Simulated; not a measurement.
# Ir2O4, r2SCAN: a self-consistent calculation at fixed positions

Program: an electronic-structure code (development build), plane waves with its own PAW datasets. The cell is a known structure type with other elements put in, at an estimated volume. It was generated, and needn't be a real material.

## Input

Lengths are in Å, energies in eV and positions fractional. Keys for the starting density, mixing and convergence are left out.

```yaml
crystal:
  lattice:
    - [4.592893, 0.0, 0.0]
    - [0.0, 4.592893, 0.0]
    - [0.0, 0.0, 3.249408]
  atoms:
    - { symbol: Ir, position: [0.0, 0.0, 0.0] }
    - { symbol: Ir, position: [0.5, 0.5, 0.5] }
    - { symbol: O, position: [0.3081, 0.3081, 0.0] }
    - { symbol: O, position: [0.1919, 0.8081, 0.5] }
    - { symbol: O, position: [0.6919, 0.6919, 0.0] }
    - { symbol: O, position: [0.8081, 0.1919, 0.5] }
kpoints:
  mp_grid: { grid: [4, 4, 6], shift: [0.0, 0.0, 0.0] }
magnetization:
  spin_polarized: false
scf:
  occupations: { method: methfessel_paxton, width: 0.0131 }
  lower_state_search: "off"
hamiltonian:
  pseudopotentials: { kind: paw }
  xc: r2scan
basis:
  ecutwfc: 500
```

## Result

- Free energy: -26166.7455 eV per cell, -4361.1242 eV per atom (its zero depends on the PAW datasets)
- Energy extrapolated to zero smearing: -26166.7455 eV per cell
- Valence electrons: 58
- k-points at the start of the run: 24
- Spin: not polarised

Electrons near each atom are the smooth valence density's integral over a sphere (radii in Å: Ir 1.40, O 0.95). The spheres may overlap, only waves up to 11 Å⁻¹ are summed, and the values aren't ionic charges.

| Atom | Electrons |
|---|---|
| Ir 1 | 16.21 |
| Ir 2 | 16.21 |
| O 3 | 5.71 |
| O 4 | 5.71 |
| O 5 | 5.71 |
| O 6 | 5.71 |

Long-wave Fourier components of the smooth valence density, as its integral over the cell times exp(-iG·r), in electrons:

| h k l | d, Å | Re | Im |
|---|---|---|---|
| 1 1 0 | 3.248 | 23.2 | 0.00 |
| 1 -1 0 | 3.248 | 23.2 | 0.00 |
| 0 1 1 | 2.653 | 11.5 | 0.00 |
| 0 1 -1 | 2.653 | 11.5 | 0.00 |
| 1 0 1 | 2.653 | 11.5 | 0.00 |
| 1 0 -1 | 2.653 | 11.5 | 0.00 |
| 1 1 1 | 2.297 | -12.3 | 0.00 |
| 1 1 -1 | 2.297 | -12.3 | 0.00 |
| 1 -1 1 | 2.297 | 12.3 | 0.00 |
| 1 -1 -1 | 2.297 | 12.3 | 0.00 |
| 0 2 0 | 2.296 | 3.87 | 0.00 |
| 2 0 0 | 2.296 | 3.87 | 0.00 |
| 1 2 0 | 2.054 | 7.78 | 0.00 |
| 1 -2 0 | 2.054 | -7.78 | 0.00 |

This state isn't known to be the ground state.
